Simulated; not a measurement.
# Ir4Y2F4, r2SCAN: a self-consistent calculation at fixed positions

Program: an electronic-structure code (development build), plane waves with its own PAW datasets. The cell is a known structure type with other elements put in, at an estimated volume. It was generated, and needn't be a real material.

## Input

Lengths are in Å, energies in eV and positions fractional. Keys for the starting density, mixing and convergence are left out.

```yaml
crystal:
  lattice:
    - [3.90788, 0.0, 0.0]
    - [0.0, 3.90788, 0.0]
    - [0.0, 0.0, 9.328239]
  atoms:
    - { symbol: Ir, position: [0.75, 0.25, 0.0] }
    - { symbol: Ir, position: [0.25, 0.75, 0.0] }
    - { symbol: Ir, position: [0.25, 0.25, 0.626] }
    - { symbol: Ir, position: [0.75, 0.75, 0.374] }
    - { symbol: "Y", position: [0.25, 0.25, 0.252] }
    - { symbol: "Y", position: [0.75, 0.75, 0.748] }
    - { symbol: F, position: [0.75, 0.25, 0.5] }
    - { symbol: F, position: [0.25, 0.75, 0.5] }
    - { symbol: F, position: [0.25, 0.25, 0.867] }
    - { symbol: F, position: [0.75, 0.75, 0.133] }
kpoints:
  mp_grid: { grid: [5, 5, 2], shift: [0.5, 0.5, 0.0] }
magnetization:
  spin_polarized: false
scf:
  occupations: { method: fermi_dirac }
  lower_state_search: "off"
hamiltonian:
  pseudopotentials: { kind: paw }
  xc: r2scan
basis:
  ecutwfc: 500
```

## Result

- Free energy: -58743.3334 eV per cell, -5874.3333 eV per atom (its zero depends on the PAW datasets)
- Energy extrapolated to zero smearing: -58743.1582 eV per cell
- Valence electrons: 118
- k-points at the start of the run: 12
- Spin: not polarised

Electrons near each atom are the smooth valence density's integral over a sphere (radii in Å: Ir 1.40, Y 1.40, F 0.96). The spheres may overlap, only waves up to 11 Å⁻¹ are summed, and the values aren't ionic charges.

| Atom | Electrons |
|---|---|
| Ir 1 | 15.97 |
| Ir 2 | 15.97 |
| Ir 3 | 15.90 |
| Ir 4 | 15.90 |
| Y 5 | 8.90 |
| Y 6 | 8.90 |
| F 7 | 6.73 |
| F 8 | 6.73 |
| F 9 | 6.73 |
| F 10 | 6.73 |

Long-wave Fourier components of the smooth valence density, as its integral over the cell times exp(-iG·r), in electrons:

| h k l | d, Å | Re | Im |
|---|---|---|---|
| 0 0 1 | 9.328 | 4.82 | 0.00 |
| 0 0 2 | 4.664 | 22.2 | 0.00 |
| 0 1 1 | 3.604 | 12.6 | 0.00 |
| 0 1 -1 | 3.604 | -12.6 | 0.00 |
| 1 0 1 | 3.604 | 12.6 | 0.00 |
| 1 0 -1 | 3.604 | -12.6 | 0.00 |
| 0 0 3 | 3.109 | 16.5 | 0.00 |
| 0 1 2 | 2.995 | -9.32 | 0.00 |
| 0 1 -2 | 2.995 | 9.32 | 0.00 |
| 1 0 2 | 2.995 | -9.32 | 0.00 |
| 1 0 -2 | 2.995 | 9.32 | 0.00 |
| 1 1 0 | 2.763 | -9.27 | 0.00 |
| 1 -1 0 | 2.763 | 9.27 | 0.00 |
| 1 1 1 | 2.650 | 13.0 | 0.00 |

This state isn't known to be the ground state.
